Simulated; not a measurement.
# Pd10In6, r2SCAN: a self-consistent calculation at fixed positions

Program: an electronic-structure code (development build), plane waves with its own PAW datasets. The cell is strained, with displaced atoms. It was generated, and needn't be a real material.

## Input

Lengths are in Å, energies in eV and positions fractional. Keys for the starting density, mixing and convergence are left out.

```yaml
crystal:
  lattice:
    - [11.062664, -0.021838, 0.013707]
    - [-0.011097, 5.619563, -0.00063]
    - [0.005272, -0.000477, 4.25415]
  atoms:
    - { symbol: Pd, position: [0.233126, 0.083369, 0.979857] }
    - { symbol: Pd, position: [0.768339, 0.907839, 0.991202] }
    - { symbol: Pd, position: [0.730539, 0.40261, 0.996211] }
    - { symbol: Pd, position: [0.261235, 0.610277, 0.993675] }
    - { symbol: In, position: [0.157388, 0.324216, 0.482487] }
    - { symbol: In, position: [0.848605, 0.662735, 0.512683] }
    - { symbol: In, position: [0.66777, 0.164604, 0.477082] }
    - { symbol: In, position: [0.36325, 0.839043, 0.470703] }
    - { symbol: Pd, position: [0.994052, 0.495506, 0.99628] }
    - { symbol: Pd, position: [0.485952, 0.977138, 0.995537] }
    - { symbol: Pd, position: [0.386935, 0.301974, 0.537727] }
    - { symbol: Pd, position: [0.611862, 0.66735, 0.480328] }
    - { symbol: Pd, position: [0.884106, 0.188639, 0.504532] }
    - { symbol: Pd, position: [0.118939, 0.823858, 0.525969] }
    - { symbol: In, position: [0.991392, 0.018636, 0.031099] }
    - { symbol: In, position: [0.493215, 0.496117, 0.02521] }
kpoints:
  mp_grid: { grid: [2, 3, 4], shift: [0.0, 0.0, 0.0] }
magnetization:
  spin_polarized: false
scf:
  occupations: { method: fermi_dirac }
  lower_state_search: "off"
hamiltonian:
  pseudopotentials: { kind: paw }
  xc: r2scan
basis:
  ecutwfc: 500
```

## Result

- Free energy: -103535.8932 eV per cell, -6470.9933 eV per atom (its zero depends on the PAW datasets)
- Energy extrapolated to zero smearing: -103535.7797 eV per cell
- Valence electrons: 258
- k-points at the start of the run: 14
- Spin: not polarised

Electrons near each atom are the smooth valence density's integral over a sphere (radii in Å: Pd 1.40, In 1.40). The spheres may overlap, only waves up to 11 Å⁻¹ are summed, and the values aren't ionic charges.

| Atom | Electrons |
|---|---|
| Pd 1 | 17.46 |
| Pd 2 | 17.47 |
| Pd 3 | 17.47 |
| Pd 4 | 17.40 |
| In 5 | 11.62 |
| In 6 | 11.64 |
| In 7 | 11.73 |
| In 8 | 11.71 |
| Pd 9 | 17.29 |
| Pd 10 | 17.36 |
| Pd 11 | 17.47 |
| Pd 12 | 17.43 |
| Pd 13 | 17.57 |
| Pd 14 | 17.37 |
| In 15 | 11.75 |
| In 16 | 11.75 |

Long-wave Fourier components of the smooth valence density, as its integral over the cell times exp(-iG·r), in electrons:

| h k l | d, Å | Re | Im |
|---|---|---|---|
| 1 0 0 | 11.063 | -0.38 | -0.07 |
| 0 1 0 | 5.620 | 2.45 | -0.27 |
| 2 0 0 | 5.531 | -15.9 | 6.39 |
| 1 -1 0 | 5.018 | -0.50 | -0.62 |
| 1 1 0 | 5.002 | 5.43 | -8.67 |
| 0 0 1 | 4.254 | 10.2 | 1.77 |
| 1 0 1 | 3.974 | 4.97 | 0.71 |
| 1 0 -1 | 3.967 | -3.46 | -3.74 |
| 2 -1 0 | 3.950 | -16.6 | 2.66 |
| 2 1 0 | 3.934 | 11.5 | 6.15 |
| 3 0 0 | 3.688 | -3.71 | -4.34 |
| 0 1 -1 | 3.392 | -1.13 | 2.90 |
| 0 1 1 | 3.392 | 2.03 | 4.18 |
| 2 0 1 | 3.376 | -6.47 | -1.39 |

This state isn't known to be the ground state.
